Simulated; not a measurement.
# Pt4Yb2, PBE +U with spin-orbit coupling: a self-consistent calculation at fixed positions

Program: an electronic-structure code (development build), plane waves with its own PAW datasets. The cell is strained, with displaced atoms. It was generated, and needn't be a real material.

## Input

Lengths are in Å, energies in eV and positions fractional. Keys for the starting density, mixing and convergence are left out.

```yaml
crystal:
  lattice:
    - [-0.005353, 3.699213, 3.686298]
    - [3.678108, -0.00233, 3.683275]
    - [3.67432, 3.692401, 0.001458]
  atoms:
    - { symbol: Pt, position: [0.625634, 0.663548, 0.620904] }
    - { symbol: Pt, position: [0.13632, 0.568195, 0.638172] }
    - { symbol: Pt, position: [0.612646, 0.668873, 0.172963] }
    - { symbol: Pt, position: [0.569269, 0.101391, 0.572211] }
    - { symbol: Yb, position: [0.981926, 0.003699, 0.040489], spin: 1, spin_axis: [0.70537, 0.70884, 0.00028] }
    - { symbol: Yb, position: [0.292721, 0.2508, 0.173657], spin: 1, spin_axis: [0.70537, 0.70884, 0.00028] }
kpoints:
  mp_grid: { grid: [4, 4, 4], shift: [0.5, 0.0, 0.5] }
magnetization:
  noncollinear: true
  spin_orbit: true
scf:
  occupations: { method: fermi_dirac, width: 0.0143 }
hamiltonian:
  pseudopotentials: { kind: paw_fr }
  xc: pbe
  hubbard:
    projectors: all-electron-ortho-atomic
    sites: [{ species: Yb, l: f, u_eff: 2.23 }]
basis:
  ecutwfc: 420
```

## Result

- Free energy: -77850.3184 eV per cell, -12975.0531 eV per atom (its zero depends on the PAW datasets)
- Energy extrapolated to zero smearing: -77850.3169 eV per cell
- Valence electrons: 120
- k-points at the start of the run: 64
- Spin: spinor wavefunctions, with every site's spin moment under 0.01 μB

Electrons near each atom are the smooth valence density's integral over a sphere (radii in Å: Pt 1.40, Yb 1.40). The spheres may overlap, only waves up to 11 Å⁻¹ are summed, and the values aren't ionic charges.

| Atom | Electrons |
|---|---|
| Pt 1 | 18.07 |
| Pt 2 | 17.44 |
| Pt 3 | 17.45 |
| Pt 4 | 18.08 |
| Yb 5 | 22.41 |
| Yb 6 | 22.43 |

Eigenvalues of the Hubbard occupation matrices (spin and orbital together):

- Yb 5 4f: 0.95 0.95 0.96 0.96 0.97 0.97 0.98 0.98 0.99 0.99 0.99 0.99 1.00 1.00
- Yb 6 4f: 0.94 0.95 0.96 0.96 0.97 0.97 0.98 0.98 0.99 0.99 1.00 1.00 1.00 1.00

Long-wave Fourier components of the smooth valence density, as the integral over the cell of the density times exp(-iG·r), in electrons:

| h k l | d, Å | Re | Im |
|---|---|---|---|
| 1 0 0 | 4.263 | -9.59 | -2.35 |
| 0 1 0 | 4.258 | 3.98 | 1.53 |
| 1 1 1 | 4.255 | 6.60 | -6.02 |
| 0 0 1 | 4.252 | 2.89 | -8.29 |
| 1 0 1 | 3.697 | 13.4 | -3.95 |
| 1 1 0 | 3.684 | -14.7 | 5.23 |
| 0 1 1 | 3.679 | 3.13 | -16.2 |
| 2 1 1 | 2.611 | 23.6 | 3.96 |
| 1 -1 0 | 2.611 | 29.5 | 5.65 |
| 0 1 -1 | 2.608 | 26.7 | -0.49 |
| 1 1 2 | 2.604 | 22.5 | 21.6 |
| 1 0 -1 | 2.604 | 25.5 | -8.57 |
| 1 2 1 | 2.603 | 30.3 | -5.04 |
| 2 0 1 | 2.230 | 17.8 | 25.2 |

This state isn't known to be the ground state.
